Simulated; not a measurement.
# Hg2Ag4I4S2Au, revPBE: a self-consistent calculation at fixed positions

Program: an electronic-structure code (development build), plane waves with its own PAW datasets. The cell is a crystal's, with a point defect. It was generated, and needn't be a real material.

## Input

Lengths are in Å, energies in eV and positions fractional. Keys for the starting density, mixing and convergence are left out.

```yaml
crystal:
  lattice:
    - [0.003056, 7.56171, -0.012212]
    - [7.02978, -3.778023, 0.003083]
    - [0.003103, 0.011612, -7.184745]
  atoms:
    - { symbol: Hg, position: [0.00991, 0.987136, 0.09331] }
    - { symbol: Hg, position: [0.984629, 0.992984, 0.593747] }
    - { symbol: Ag, position: [0.497613, 0.676435, 0.234262] }
    - { symbol: Ag, position: [0.486003, 0.326646, 0.746271] }
    - { symbol: Ag, position: [0.822611, 0.318654, 0.247985] }
    - { symbol: Ag, position: [0.1727, 0.673536, 0.739041] }
    - { symbol: I, position: [0.452233, 0.327575, 0.325442] }
    - { symbol: I, position: [0.558078, 0.692866, 0.814049] }
    - { symbol: I, position: [0.13314, 0.690667, 0.334963] }
    - { symbol: I, position: [0.878267, 0.309632, 0.828715] }
    - { symbol: S, position: [0.783585, 0.006322, 0.333589] }
    - { symbol: S, position: [0.203093, 0.981362, 0.825032] }
    - { symbol: Au, position: [0.473865, 0.025572, 0.040513] }
kpoints:
  mp_grid: { grid: [3, 3, 3], shift: [0.0, 0.5, 0.0] }
magnetization:
  spin_polarized: false
scf:
  occupations: { method: fermi_dirac }
  lower_state_search: "off"
hamiltonian:
  pseudopotentials: { kind: paw }
  xc: revpbe
total_charge: 1
basis:
  ecutwfc: 420
```

## Result

- Free energy: -103088.6340 eV per cell, -7929.8949 eV per atom (its zero depends on the PAW datasets)
- Energy extrapolated to zero smearing: -103088.6271 eV per cell
- Valence electrons: 214
- k-points at the start of the run: 14
- Spin: not polarised

Electrons near each atom are the smooth valence density's integral over a sphere (radii in Å: Hg 1.40, Ag 1.40, I 1.40, S 1.32, Au 1.40). The spheres may overlap, only waves up to 11 Å⁻¹ are summed, and the values aren't ionic charges.

| Atom | Electrons |
|---|---|
| Hg 1 | 18.52 |
| Hg 2 | 18.56 |
| Ag 3 | 17.94 |
| Ag 4 | 17.90 |
| Ag 5 | 17.97 |
| Ag 6 | 18.00 |
| I 7 | 15.06 |
| I 8 | 15.06 |
| I 9 | 15.05 |
| I 10 | 15.04 |
| S 11 | 5.31 |
| S 12 | 5.48 |
| Au 13 | 17.64 |

Long-wave Fourier components of the smooth valence density, as its integral over the cell times exp(-iG·r), in electrons:

| h k l | d, Å | Re | Im |
|---|---|---|---|
| 0 0 1 | 7.185 | 15.3 | -3.38 |
| 0 1 0 | 7.031 | 8.45 | 0.48 |
| 1 0 0 | 6.662 | -4.95 | -3.41 |
| 1 -1 0 | 6.658 | -3.73 | -4.01 |
| 0 1 1 | 5.027 | 14.3 | -6.67 |
| 0 1 -1 | 5.023 | 17.4 | 0.58 |
| 1 0 1 | 4.893 | -5.46 | 11.2 |
| 1 -1 1 | 4.889 | -7.57 | 9.15 |
| 1 -1 -1 | 4.878 | -19.0 | -1.70 |
| 1 0 -1 | 4.877 | -25.2 | 0.61 |
| 1 1 0 | 3.986 | 60.9 | 3.15 |
| 1 -2 0 | 3.983 | 55.8 | -8.20 |
| 2 -1 0 | 3.781 | -37.2 | 5.23 |
| 0 0 2 | 3.592 | -63.8 | 4.85 |

This state isn't known to be the ground state.
